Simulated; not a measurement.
# Cl6Cr2, PBE: a self-consistent calculation at fixed positions

Program: an electronic-structure code (development build), plane waves with its own PAW datasets. The cell is a known structure type with other elements put in, at an estimated volume. It was generated, and needn't be a real material.

## Input

Lengths are in Å, energies in eV and positions fractional. Keys for the starting density, mixing and convergence are left out.

```yaml
crystal:
  lattice:
    - [0.0, 6.804197, 0.0]
    - [5.929726, -3.402099, 0.0]
    - [-1.847238, 3.402099, -5.683475]
  atoms:
    - { symbol: Cl, position: [0.7369, 0.0, 0.0] }
    - { symbol: Cl, position: [0.2631, 0.0, 0.0] }
    - { symbol: Cl, position: [0.30765, 0.1744, 0.5591] }
    - { symbol: Cl, position: [0.69235, 0.8256, 0.4409] }
    - { symbol: Cl, position: [0.17873, 0.55276, 0.1953] }
    - { symbol: Cl, position: [0.82127, 0.44724, 0.8047] }
    - { symbol: Cr, position: [0.34131, 0.91264, 0.23002], spin: 3, spin_axis: [-0.20336, 0.75308, -0.62571] }
    - { symbol: Cr, position: [0.65869, 0.08736, 0.76998], spin: 3, spin_axis: [0.30909, 0.00606, 0.95101] }
kpoints:
  mp_grid: { grid: [3, 3, 3], shift: [0.0, 0.0, 0.5] }
magnetization:
  noncollinear: true
  spin_orbit: false
scf:
  occupations: { method: fermi_dirac }
hamiltonian:
  pseudopotentials: { kind: paw }
  xc: pbe
basis:
  ecutwfc: 420
```

## Result

- Free energy: -13238.8540 eV per cell, -1654.8568 eV per atom (its zero depends on the PAW datasets)
- Energy extrapolated to zero smearing: -13238.7491 eV per cell
- Valence electrons: 70
- k-points at the start of the run: 10
- Spin: spinor wavefunctions
- Total spin moment of the cell: about (0.8, 5.5, 2.3) μB

Electrons near each atom are the smooth valence density's integral over a sphere (radii in Å: Cl 1.28, Cr 1.40). The spheres may overlap, only waves up to 11 Å⁻¹ are summed, and the values aren't ionic charges. The spin moments are the program's own, under a smooth weight round each atom that overlaps its neighbours', so an atom can show some of a neighbour's spin and they needn't add up to the total.

| Atom | Electrons | Spin moment (x, y, z), μB |
|---|---|---|
| Cl 1 | 6.27 | 0.01, 0.08, 0.03 |
| Cl 2 | 6.27 | 0.01, 0.08, 0.03 |
| Cl 3 | 6.26 | 0.01, 0.08, 0.04 |
| Cl 4 | 6.26 | 0.01, 0.08, 0.04 |
| Cl 5 | 6.27 | 0.01, 0.09, 0.04 |
| Cl 6 | 6.27 | 0.01, 0.08, 0.04 |
| Cr 7 | 13.74 | 0.32, 2.28, 0.97 |
| Cr 8 | 13.74 | 0.32, 2.27, 0.98 |

Long-wave Fourier components of the smooth valence density, as its integral over the cell times exp(-iG·r), in electrons:

| h k l | d, Å | Re | Im |
|---|---|---|---|
| 0 0 1 | 5.684 | 7.58 | 0.00 |
| 0 1 0 | 5.639 | 26.3 | 0.00 |
| 1 0 0 | 5.557 | -13.1 | 0.00 |
| 1 -1 1 | 5.557 | -13.1 | 0.00 |
| 1 0 1 | 4.878 | -22.2 | 0.00 |
| 1 -1 0 | 4.878 | -22.2 | 0.00 |
| 0 1 -1 | 4.816 | -13.6 | 0.00 |
| 0 1 1 | 3.499 | 20.0 | 0.00 |
| 1 0 -1 | 3.437 | 22.8 | 0.00 |
| 1 -1 2 | 3.437 | 22.8 | 0.00 |
| 1 1 0 | 3.417 | -10.2 | 0.00 |
| 1 -2 1 | 3.417 | -10.2 | 0.00 |
| 2 -1 1 | 3.402 | 28.2 | 0.00 |
| 1 0 2 | 2.967 | -7.14 | 0.00 |

This state isn't known to be the ground state.
